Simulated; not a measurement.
# Ag2Se4Ga2, r2SCAN with spin-orbit coupling: a self-consistent calculation at fixed positions

Program: an electronic-structure code (development build), plane waves with its own PAW datasets. The cell is a known structure type with other elements put in, then strained and with its atoms displaced. It was generated, and needn't be a real material.

## Input

Lengths are in Å, energies in eV and positions fractional. Keys for the starting density, mixing and convergence are left out.

```yaml
crystal:
  lattice:
    - [-0.114746, 5.815325, -0.141423]
    - [5.990254, -0.114746, -0.061537]
    - [2.996179, 2.984561, -5.773275]
  atoms:
    - { symbol: Ag, position: [0.000393, 0.9891, 0.999577] }
    - { symbol: Ag, position: [0.758031, 0.244889, 0.499318] }
    - { symbol: Se, position: [0.368573, 0.379396, 0.758027] }
    - { symbol: Se, position: [0.616563, 0.124239, 0.232447] }
    - { symbol: Se, position: [0.879704, 0.870677, 0.753093] }
    - { symbol: Se, position: [0.138732, 0.621851, 0.253619] }
    - { symbol: Ga, position: [0.507532, 0.52268, 0.981479] }
    - { symbol: Ga, position: [0.245502, 0.748194, 0.504985] }
kpoints:
  mp_grid: { grid: [4, 4, 3], shift: [0.5, 0.5, 0.0] }
magnetization:
  noncollinear: true
  spin_orbit: true
scf:
  occupations: { method: fermi_dirac }
hamiltonian:
  pseudopotentials: { kind: paw_fr }
  xc: r2scan
basis:
  ecutwfc: 500
```

## Result

- Free energy: -44671.2316 eV per cell, -5583.9040 eV per atom (its zero depends on the PAW datasets)
- Energy extrapolated to zero smearing: -44671.2314 eV per cell
- Valence electrons: 128
- k-points at the start of the run: 24
- Spin: spinor wavefunctions, with every site's spin moment under 0.01 μB

Electrons near each atom are the smooth valence density's integral over a sphere (radii in Å: Ag 1.40, Se 1.40, Ga 1.40). The spheres may overlap, only waves up to 11 Å⁻¹ are summed, and the values aren't ionic charges.

| Atom | Electrons |
|---|---|
| Ag 1 | 18.22 |
| Ag 2 | 18.14 |
| Se 3 | 15.14 |
| Se 4 | 15.11 |
| Se 5 | 15.22 |
| Se 6 | 15.18 |
| Ga 7 | 12.02 |
| Ga 8 | 11.98 |

Long-wave Fourier components of the smooth valence density, as the integral over the cell of the density times exp(-iG·r), in electrons:

| h k l | d, Å | Re | Im |
|---|---|---|---|
| 0 0 1 | 5.666 | 2.15 | 1.66 |
| 0 1 1 | 5.341 | 4.77 | 4.80 |
| 1 0 1 | 5.273 | 2.22 | -3.04 |
| 0 1 0 | 5.245 | 5.03 | -2.17 |
| 1 0 0 | 5.069 | 5.61 | 3.65 |
| 1 -1 0 | 4.253 | -0.02 | 1.90 |
| 1 1 1 | 4.088 | -0.30 | 2.18 |
| 1 -1 1 | 3.434 | 46.9 | 46.8 |
| 1 1 2 | 3.395 | 46.9 | -45.3 |
| 1 -1 -1 | 3.369 | 45.5 | -48.5 |
| 1 1 0 | 3.240 | 45.1 | 44.8 |
| 1 0 2 | 3.239 | 7.36 | 5.87 |
| 0 1 2 | 3.227 | 4.11 | -7.08 |
| 0 1 -1 | 3.163 | 5.58 | 6.18 |

This state isn't known to be the ground state.
